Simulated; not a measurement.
# Nb2N2, a composed functional: a self-consistent calculation at fixed positions

Program: an electronic-structure code (development build), plane waves with its own PAW datasets. The cell matches entry 9008874 of the Crystallography Open Database, at 0.981 times its volume per atom.

## Input

Lengths are in Å, energies in eV and positions fractional. Keys for the starting density, mixing and convergence are left out.

```yaml
crystal:
  lattice:
    - [2.99783115, 0.0, 0.0]
    - [-1.49891557, 2.59619928, 0.0]
    - [0.0, 0.0, 5.54454684]
  atoms:
    - { symbol: Nb, position: [0.33333, 0.66667, 0.0] }
    - { symbol: Nb, position: [0.66666, 0.33333, 0.5] }
    - { symbol: "N", position: [0.33333, 0.66667, 0.385] }
    - { symbol: "N", position: [0.66666, 0.33333, 0.885] }
kpoints:
  mp_grid: { grid: [7, 7, 3], shift: [0.0, 0.0, 0.5] }
magnetization:
  spin_polarized: false
scf:
  occupations: { method: gaussian, width: 0.0141 }
  lower_state_search: "off"
hamiltonian:
  pseudopotentials: { kind: paw }
  xc: { exchange: r2scan, correlation: pbe }
basis:
  ecutwfc: 500
```

## Result

- Free energy: -9895.8803 eV per cell, -2473.9701 eV per atom (its zero depends on the PAW datasets)
- Energy extrapolated to zero smearing: -9895.8799 eV per cell
- Valence electrons: 36
- k-points at the start of the run: 16
- Spin: not polarised

Electrons near each atom are the smooth valence density's integral over a sphere (radii in Å: Nb 1.40, N 1.02). The spheres may overlap, only waves up to 11 Å⁻¹ are summed, and the values aren't ionic charges.

| Atom | Electrons |
|---|---|
| Nb 1 | 12.81 |
| Nb 2 | 12.81 |
| N 3 | 5.62 |
| N 4 | 5.62 |

Long-wave Fourier components of the smooth valence density, as its integral over the cell times exp(-iG·r), in electrons:

| h k l | d, Å | Re | Im |
|---|---|---|---|
| 0 0 2 | 2.772 | 13.3 | 6.45 |
| 1 0 0 | 2.596 | -8.79 | 0.00 |
| 1 -1 0 | 2.596 | -8.79 | 0.00 |
| 0 1 0 | 2.596 | -8.79 | 0.00 |
| 0 1 1 | 2.351 | 3.15 | 5.03 |
| 0 1 -1 | 2.351 | -3.15 | 5.03 |
| 1 0 1 | 2.351 | -3.15 | -5.03 |
| 1 0 -1 | 2.351 | 3.15 | -5.03 |
| 1 -1 1 | 2.351 | 3.15 | 5.03 |
| 1 -1 -1 | 2.351 | -3.15 | 5.03 |
| 0 1 2 | 1.895 | -3.63 | -1.96 |
| 0 1 -2 | 1.895 | -3.63 | 1.96 |
| 1 0 2 | 1.895 | -3.63 | -1.96 |
| 1 0 -2 | 1.895 | -3.63 | 1.96 |

This state isn't known to be the ground state.
